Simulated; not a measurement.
# Tl4Sn4Ta2Al6, RPBE: a self-consistent calculation at fixed positions

Program: an electronic-structure code (development build), plane waves with its own PAW datasets. The cell is a stack of two films. It was generated, and needn't be a real material.

## Input

Lengths are in Å, energies in eV and positions fractional. Keys for the starting density, mixing and convergence are left out.

```yaml
crystal:
  lattice:
    - [4.8752, 0.005104, 0.006699]
    - [-0.005703, -5.272434, 0.10002]
    - [0.020608, -0.275324, 15.046361]
  atoms:
    - { symbol: Tl, position: [0.527809, 0.421257, 0.24166] }
    - { symbol: Tl, position: [0.566135, 0.45761, 0.566743] }
    - { symbol: Sn, position: [0.982978, 0.485519, 0.069949] }
    - { symbol: Sn, position: [0.093287, 0.461237, 0.389413] }
    - { symbol: Sn, position: [0.039127, 0.918663, 0.247789] }
    - { symbol: Sn, position: [0.116449, 0.017449, 0.546378] }
    - { symbol: Tl, position: [0.611487, 0.942785, 0.083525] }
    - { symbol: Tl, position: [0.556204, 0.944104, 0.401493] }
    - { symbol: Ta, position: [0.989701, 0.713909, 0.728674] }
    - { symbol: Ta, position: [0.157201, 0.191531, 0.900258] }
    - { symbol: Al, position: [0.853777, 0.19738, 0.72072] }
    - { symbol: Al, position: [0.206596, 0.777738, 0.89391] }
    - { symbol: Al, position: [0.488869, 0.979358, 0.730533] }
    - { symbol: Al, position: [0.760889, 0.391346, 0.906416] }
    - { symbol: Al, position: [0.376802, 0.453625, 0.745946] }
    - { symbol: Al, position: [0.733294, 0.954077, 0.924406] }
kpoints:
  mp_grid: { grid: [4, 4, 2], shift: [0.0, 0.5, 0.0] }
magnetization:
  spin_polarized: false
scf:
  occupations: { method: fermi_dirac, width: 0.1346 }
  lower_state_search: "off"
hamiltonian:
  pseudopotentials: { kind: paw }
  xc: rpbe
basis:
  ecutwfc: 420
```

## Result

- Free energy: -93091.4141 eV per cell, -5818.2134 eV per atom (its zero depends on the PAW datasets)
- Energy extrapolated to zero smearing: -93091.1545 eV per cell
- Valence electrons: 152
- k-points at the start of the run: 16
- Spin: not polarised

Electrons near each atom are the smooth valence density's integral over a sphere (radii in Å: Tl 1.40, Sn 1.40, Ta 1.40, Al 1.40). The spheres may overlap, only waves up to 11 Å⁻¹ are summed, and the values aren't ionic charges.

| Atom | Electrons |
|---|---|
| Tl 1 | 11.23 |
| Tl 2 | 11.26 |
| Sn 3 | 12.14 |
| Sn 4 | 12.07 |
| Sn 5 | 12.06 |
| Sn 6 | 12.10 |
| Tl 7 | 11.34 |
| Tl 8 | 11.24 |
| Ta 9 | 11.23 |
| Ta 10 | 11.60 |
| Al 11 | 2.43 |
| Al 12 | 2.57 |
| Al 13 | 2.35 |
| Al 14 | 2.60 |
| Al 15 | 2.43 |
| Al 16 | 2.55 |

Long-wave Fourier components of the smooth valence density, as its integral over the cell times exp(-iG·r), in electrons:

| h k l | d, Å | Re | Im |
|---|---|---|---|
| 0 0 1 | 15.038 | -6.53 | -12.4 |
| 0 0 2 | 7.519 | 2.49 | -0.77 |
| 0 1 0 | 5.270 | 1.88 | -0.38 |
| 0 1 1 | 5.032 | 1.04 | -2.46 |
| 0 0 3 | 5.013 | 0.41 | -0.54 |
| 0 1 -1 | 4.916 | -0.55 | -3.43 |
| 1 0 0 | 4.875 | 17.1 | -5.27 |
| 1 0 1 | 4.641 | 12.0 | 14.0 |
| 1 0 -1 | 4.634 | 2.52 | -1.17 |
| 0 1 2 | 4.393 | 11.7 | -7.28 |
| 0 1 -2 | 4.242 | -4.55 | -15.2 |
| 1 0 2 | 4.096 | 9.98 | 3.37 |
| 1 0 -2 | 4.085 | -17.9 | -4.53 |
| 0 0 4 | 3.760 | 0.25 | -10.4 |

This state isn't known to be the ground state.
